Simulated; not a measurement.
# S4Ir4Sb4, PBE: a self-consistent calculation at fixed positions

Program: an electronic-structure code (development build), plane waves with its own PAW datasets. The cell is a crystal's, with a point defect. It was generated, and needn't be a real material.

## Input

Lengths are in Å, energies in eV and positions fractional. Keys for the starting density, mixing and convergence are left out.

```yaml
crystal:
  lattice:
    - [6.014467, 0.035673, -0.147699]
    - [0.035673, 6.161132, -0.038551]
    - [-0.147699, -0.038551, 5.896905]
  atoms:
    - { symbol: S, position: [0.01254, 0.265817, 0.997093] }
    - { symbol: Ir, position: [0.019454, 0.730671, 0.500928] }
    - { symbol: Ir, position: [0.517076, 0.258774, 0.493788] }
    - { symbol: Ir, position: [0.505109, 0.74708, 0.000929] }
    - { symbol: Sb, position: [0.371497, 0.614135, 0.377116] }
    - { symbol: Sb, position: [0.63376, 0.381689, 0.872991] }
    - { symbol: Sb, position: [0.125781, 0.628903, 0.863187] }
    - { symbol: Sb, position: [0.870749, 0.381481, 0.356622] }
    - { symbol: S, position: [0.634729, 0.893972, 0.618057] }
    - { symbol: S, position: [0.391221, 0.137305, 0.109008] }
    - { symbol: Ir, position: [0.872029, 0.872348, 0.120512] }
    - { symbol: S, position: [0.100982, 0.131478, 0.636282] }
kpoints:
  mp_grid: { grid: [3, 3, 3], shift: [0.5, 0.5, 0.0] }
magnetization:
  spin_polarized: false
scf:
  occupations: { method: fermi_dirac }
  lower_state_search: "off"
hamiltonian:
  pseudopotentials: { kind: paw }
  xc: pbe
basis:
  ecutwfc: 420
```

## Result

- Free energy: -77283.5111 eV per cell, -6440.2926 eV per atom (its zero depends on the PAW datasets)
- Energy extrapolated to zero smearing: -77283.4629 eV per cell
- Valence electrons: 152
- k-points at the start of the run: 14
- Spin: not polarised

Electrons near each atom are the smooth valence density's integral over a sphere (radii in Å: S 1.32, Ir 1.40, Sb 1.40). The spheres may overlap, only waves up to 11 Å⁻¹ are summed, and the values aren't ionic charges.

| Atom | Electrons |
|---|---|
| S 1 | 5.61 |
| Ir 2 | 16.54 |
| Ir 3 | 16.36 |
| Ir 4 | 16.34 |
| Sb 5 | 13.53 |
| Sb 6 | 13.45 |
| Sb 7 | 13.63 |
| Sb 8 | 13.45 |
| S 9 | 5.33 |
| S 10 | 5.36 |
| Ir 11 | 16.03 |
| S 12 | 5.30 |

Long-wave Fourier components of the smooth valence density, as its integral over the cell times exp(-iG·r), in electrons:

| h k l | d, Å | Re | Im |
|---|---|---|---|
| 0 1 0 | 6.160 | -20.2 | 16.8 |
| 1 0 0 | 6.009 | -2.36 | 8.62 |
| 0 0 1 | 5.891 | -2.06 | -6.79 |
| 1 1 0 | 4.326 | 16.0 | 19.4 |
| 1 0 -1 | 4.315 | -9.83 | 8.74 |
| 0 1 -1 | 4.284 | 3.42 | 16.2 |
| 1 -1 0 | 4.277 | -8.68 | -8.90 |
| 0 1 1 | 4.232 | 9.58 | 10.0 |
| 1 0 1 | 4.106 | 1.18 | 2.95 |
| 1 1 -1 | 3.563 | 0.28 | -16.5 |
| 1 -1 -1 | 3.506 | 0.89 | 23.6 |
| 1 -1 1 | 3.418 | 17.8 | 12.0 |
| 1 1 1 | 3.415 | -6.50 | -14.3 |
| 0 2 0 | 3.080 | -31.1 | 6.14 |

This state isn't known to be the ground state.
